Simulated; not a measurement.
# DyBrMg2O4, PBE: a self-consistent calculation at fixed positions

Program: an electronic-structure code (development build), plane waves with its own PAW datasets. The cell is a known structure type with other elements put in, then strained and with its atoms displaced. It was generated, and needn't be a real material.

## Input

Lengths are in Å, energies in eV and positions fractional. Keys for the starting density, mixing and convergence are left out.

```yaml
crystal:
  lattice:
    - [3.576827, -0.073396, 0.005572]
    - [-0.073396, 3.641759, 0.024708]
    - [0.013158, 0.058345, 8.63497]
  atoms:
    - { symbol: Dy, position: [0.982301, 0.010282, 0.003552] }
    - { symbol: Br, position: [0.007157, 0.985344, 0.499099] }
    - { symbol: Mg, position: [0.520973, 0.48203, 0.735539] }
    - { symbol: Mg, position: [0.523538, 0.506392, 0.283183] }
    - { symbol: O, position: [0.526099, 0.022361, 0.839281] }
    - { symbol: O, position: [0.98235, 0.493277, 0.855583] }
    - { symbol: O, position: [0.469593, 0.992986, 0.149003] }
    - { symbol: O, position: [0.964778, 0.500836, 0.162279] }
kpoints:
  mp_grid: { grid: [5, 5, 2], shift: [0.5, 0.5, 0.0] }
magnetization:
  spin_polarized: false
scf:
  occupations: { method: cold, width: 0.0221 }
  lower_state_search: "off"
hamiltonian:
  pseudopotentials: { kind: paw }
  xc: pbe
basis:
  ecutwfc: 420
```

## Result

- Free energy: -19507.9359 eV per cell, -2438.4920 eV per atom (its zero depends on the PAW datasets)
- Energy extrapolated to zero smearing: -19507.9363 eV per cell
- Valence electrons: 71
- k-points at the start of the run: 26
- Spin: not polarised

Electrons near each atom are the smooth valence density's integral over a sphere (radii in Å: Dy 1.40, Br 1.40, Mg 1.40, O 0.95). The spheres may overlap, only waves up to 11 Å⁻¹ are summed, and the values aren't ionic charges.

| Atom | Electrons |
|---|---|
| Dy 1 | 18.25 |
| Br 2 | 6.10 |
| Mg 3 | 9.55 |
| Mg 4 | 9.30 |
| O 5 | 5.67 |
| O 6 | 5.67 |
| O 7 | 5.64 |
| O 8 | 5.65 |

Long-wave Fourier components of the smooth valence density, as its integral over the cell times exp(-iG·r), in electrons:

| h k l | d, Å | Re | Im |
|---|---|---|---|
| 0 0 1 | 8.634 | 22.8 | -0.42 |
| 0 0 2 | 4.317 | -3.03 | 1.33 |
| 0 1 0 | 3.639 | 2.88 | -1.77 |
| 1 0 0 | 3.575 | 2.88 | 5.04 |
| 0 1 1 | 3.370 | 14.1 | -1.45 |
| 0 1 -1 | 3.337 | 9.98 | -1.62 |
| 1 0 1 | 3.307 | 11.3 | 1.16 |
| 1 0 -1 | 3.299 | 12.9 | 3.02 |
| 0 0 3 | 2.878 | -1.64 | -1.44 |
| 0 1 2 | 2.801 | 28.0 | -2.44 |
| 0 1 -2 | 2.764 | 26.4 | 2.86 |
| 1 0 2 | 2.758 | 26.0 | -2.63 |
| 1 0 -2 | 2.749 | 28.3 | 0.18 |
| 1 -1 0 | 2.604 | 10.0 | -2.37 |

This state isn't known to be the ground state.
